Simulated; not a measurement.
# Zn2Na6S4, PBE: a self-consistent calculation at fixed positions

Program: an electronic-structure code (development build), plane waves with its own PAW datasets. The cell is a known structure type with other elements put in, then strained and with its atoms displaced. It was generated, and needn't be a real material.

## Input

Lengths are in Å, energies in eV and positions fractional. Keys for the starting density, mixing and convergence are left out.

```yaml
crystal:
  lattice:
    - [0.005595, 0.024263, 6.616689]
    - [6.219152, -0.047618, 0.005176]
    - [3.059829, 6.054755, -3.283624]
  atoms:
    - { symbol: Zn, position: [0.010067, 0.994716, 0.992639] }
    - { symbol: Zn, position: [0.49257, 0.029648, 0.00822] }
    - { symbol: Na, position: [0.262928, 0.497745, 0.988984] }
    - { symbol: Na, position: [0.755995, 0.491916, 0.992914] }
    - { symbol: S, position: [0.144164, 0.158708, 0.261825] }
    - { symbol: S, position: [0.854936, 0.872422, 0.714834] }
    - { symbol: S, position: [0.362629, 0.386753, 0.73918] }
    - { symbol: S, position: [0.632331, 0.593096, 0.257946] }
    - { symbol: Na, position: [0.473805, 0.766718, 0.458819] }
    - { symbol: Na, position: [0.036222, 0.209389, 0.546986] }
    - { symbol: Na, position: [0.518087, 0.221795, 0.524375] }
    - { symbol: Na, position: [0.98112, 0.783346, 0.457984] }
kpoints:
  mp_grid: { grid: [3, 3, 3], shift: [0.5, 0.5, 0.5] }
magnetization:
  spin_polarized: false
scf:
  occupations: { method: fermi_dirac }
  lower_state_search: "off"
hamiltonian:
  pseudopotentials: { kind: paw }
  xc: pbe
basis:
  ecutwfc: 420
```

## Result

- Free energy: -19172.7160 eV per cell, -1597.7263 eV per atom (its zero depends on the PAW datasets)
- Energy extrapolated to zero smearing: -19172.6303 eV per cell
- Valence electrons: 102
- k-points at the start of the run: 14
- Spin: not polarised

Electrons near each atom are the smooth valence density's integral over a sphere (radii in Å: Zn 1.40, Na 1.40, S 1.32). The spheres may overlap, only waves up to 11 Å⁻¹ are summed, and the values aren't ionic charges.

| Atom | Electrons |
|---|---|
| Zn 1 | 11.13 |
| Zn 2 | 11.25 |
| Na 3 | 8.41 |
| Na 4 | 8.36 |
| S 5 | 5.39 |
| S 6 | 5.41 |
| S 7 | 5.47 |
| S 8 | 5.33 |
| Na 9 | 8.41 |
| Na 10 | 8.47 |
| Na 11 | 8.46 |
| Na 12 | 8.39 |

Long-wave Fourier components of the smooth valence density, as its integral over the cell times exp(-iG·r), in electrons:

| h k l | d, Å | Re | Im |
|---|---|---|---|
| 0 0 1 | 6.090 | 4.19 | -0.01 |
| 1 0 0 | 5.832 | -0.91 | -2.51 |
| 1 0 -1 | 5.796 | -0.67 | -2.58 |
| 0 1 0 | 5.573 | 9.21 | -3.07 |
| 0 1 1 | 5.504 | 4.53 | -2.28 |
| 1 1 0 | 4.535 | 0.16 | 1.26 |
| 1 -1 -1 | 4.527 | -0.23 | -4.41 |
| 1 -1 0 | 3.662 | 16.3 | -3.06 |
| 1 1 -1 | 3.648 | 13.2 | -0.57 |
| 1 1 1 | 3.627 | -12.9 | 0.93 |
| 1 -1 -2 | 3.606 | -13.4 | -4.24 |
| 1 0 1 | 3.472 | -0.13 | 1.45 |
| 1 0 -2 | 3.449 | -1.59 | -1.11 |
| 0 1 -1 | 3.424 | -7.01 | -2.08 |

This state isn't known to be the ground state.
